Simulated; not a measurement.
# AgLa, PBE: a self-consistent calculation at fixed positions

Program: an electronic-structure code (development build), plane waves with its own PAW datasets. The cell matches entry 9008798 of the Crystallography Open Database, at 1.011 times its volume per atom.

## Input

Lengths are in Å, energies in eV and positions fractional. Keys for the starting density, mixing and convergence are left out.

```yaml
crystal:
  lattice:
    - [3.773203, 0.0, 0.0]
    - [0.0, 3.773203, 0.0]
    - [0.0, 0.0, 3.773203]
  atoms:
    - { symbol: Ag, position: [0.0, 0.0, 0.0] }
    - { symbol: La, position: [0.5, 0.5, 0.5] }
kpoints:
  mp_grid: { grid: [5, 5, 5], shift: [0.0, 0.0, 0.0] }
magnetization:
  spin_polarized: false
scf:
  occupations: { method: tetrahedron }
  lower_state_search: "off"
hamiltonian:
  pseudopotentials: { kind: paw }
  xc: pbe
basis:
  ecutwfc: 420
```

## Result

- Free energy: -13841.1611 eV per cell, -6920.5806 eV per atom (its zero depends on the PAW datasets)
- Valence electrons: 30
- k-points at the start of the run: 10
- Spin: not polarised

Electrons near each atom are the smooth valence density's integral over a sphere (radii in Å: Ag 1.40, La 1.40). The spheres may overlap, only waves up to 11 Å⁻¹ are summed, and the values aren't ionic charges.

| Atom | Electrons |
|---|---|
| Ag 1 | 18.11 |
| La 2 | 8.19 |

Long-wave Fourier components of the smooth valence density, as its integral over the cell times exp(-iG·r), in electrons:

| h k l | d, Å | Re | Im |
|---|---|---|---|
| 0 0 1 | 3.773 | 9.05 | 0.00 |
| 0 1 0 | 3.773 | 9.05 | 0.00 |
| 1 0 0 | 3.773 | 9.05 | 0.00 |
| 0 1 1 | 2.668 | 14.6 | 0.00 |
| 0 1 -1 | 2.668 | 14.6 | 0.00 |
| 1 0 1 | 2.668 | 14.6 | 0.00 |
| 1 0 -1 | 2.668 | 14.6 | 0.00 |
| 1 1 0 | 2.668 | 14.6 | 0.00 |
| 1 -1 0 | 2.668 | 14.6 | 0.00 |
| 1 1 1 | 2.179 | 7.23 | 0.00 |
| 1 1 -1 | 2.179 | 7.23 | 0.00 |
| 1 -1 1 | 2.179 | 7.23 | 0.00 |
| 1 -1 -1 | 2.179 | 7.23 | 0.00 |
| 0 0 2 | 1.887 | 8.72 | 0.00 |

This state isn't known to be the ground state.
